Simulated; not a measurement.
# O6F2Cr4B2, r2SCAN: a self-consistent calculation at fixed positions

Program: an electronic-structure code (development build), plane waves with its own PAW datasets. The cell is a known structure type with other elements put in, at an estimated volume. It was generated, and needn't be a real material.

## Input

Lengths are in Å, energies in eV and positions fractional. Keys for the starting density, mixing and convergence are left out.

```yaml
crystal:
  lattice:
    - [4.050683, 2.339142, 0.0]
    - [4.050683, -2.339142, 0.0]
    - [2.692674, 0.0, -8.763578]
  atoms:
    - { symbol: O, position: [0.0608, 0.9392, 0.25] }
    - { symbol: O, position: [0.9392, 0.0608, 0.75] }
    - { symbol: F, position: [0.5, 0.0, 0.0] }
    - { symbol: F, position: [0.0, 0.5, 0.5] }
    - { symbol: Cr, position: [0.4378, 0.9356, 0.1814] }
    - { symbol: Cr, position: [0.0644, 0.5622, 0.3186] }
    - { symbol: Cr, position: [0.5622, 0.0644, 0.8186] }
    - { symbol: Cr, position: [0.9356, 0.4378, 0.6814] }
    - { symbol: B, position: [0.7503, 0.2497, 0.25] }
    - { symbol: B, position: [0.2497, 0.7503, 0.75] }
    - { symbol: O, position: [0.5602, 0.7486, 0.7522] }
    - { symbol: O, position: [0.2514, 0.4398, 0.7478] }
    - { symbol: O, position: [0.4398, 0.2514, 0.2478] }
    - { symbol: O, position: [0.7486, 0.5602, 0.2522] }
kpoints:
  mp_grid: { grid: [5, 5, 2], shift: [0.0, 0.0, 0.5] }
magnetization:
  spin_polarized: false
scf:
  occupations: { method: fermi_dirac, width: 0.0145 }
  lower_state_search: "off"
hamiltonian:
  pseudopotentials: { kind: paw }
  xc: r2scan
basis:
  ecutwfc: 500
```

## Result

- Free energy: -18861.7574 eV per cell, -1347.2684 eV per atom (its zero depends on the PAW datasets)
- Energy extrapolated to zero smearing: -18861.7558 eV per cell
- Valence electrons: 112
- k-points at the start of the run: 15
- Spin: not polarised

Electrons near each atom are the smooth valence density's integral over a sphere (radii in Å: O 0.95, F 0.96, Cr 1.40, B 1.15). The spheres may overlap, only waves up to 11 Å⁻¹ are summed, and the values aren't ionic charges.

| Atom | Electrons |
|---|---|
| O 1 | 6.09 |
| O 2 | 6.09 |
| F 3 | 7.14 |
| F 4 | 7.14 |
| Cr 5 | 16.71 |
| Cr 6 | 16.71 |
| Cr 7 | 16.71 |
| Cr 8 | 16.71 |
| B 9 | 4.50 |
| B 10 | 4.50 |
| O 11 | 6.06 |
| O 12 | 6.06 |
| O 13 | 6.06 |
| O 14 | 6.06 |

Long-wave Fourier components of the smooth valence density, as its integral over the cell times exp(-iG·r), in electrons:

| h k l | d, Å | Re | Im |
|---|---|---|---|
| 0 0 2 | 4.382 | -52.5 | 0.00 |
| 0 1 0 | 4.004 | -0.24 | 0.00 |
| 1 0 0 | 4.004 | -0.24 | 0.00 |
| 1 1 0 | 3.872 | -35.9 | 0.00 |
| 0 1 1 | 3.871 | 37.9 | 0.00 |
| 1 0 1 | 3.871 | -37.9 | 0.00 |
| 0 1 -1 | 3.450 | 18.3 | 0.00 |
| 1 0 -1 | 3.450 | -18.3 | 0.00 |
| 1 1 2 | 3.447 | -20.0 | 0.00 |
| 0 1 -2 | 2.755 | 0.29 | 0.00 |
| 1 0 -2 | 2.755 | 0.29 | 0.00 |
| 1 1 -2 | 2.553 | 19.7 | 0.00 |
| 0 1 3 | 2.552 | -20.3 | 0.00 |
| 1 0 3 | 2.552 | 20.3 | 0.00 |

This state isn't known to be the ground state.
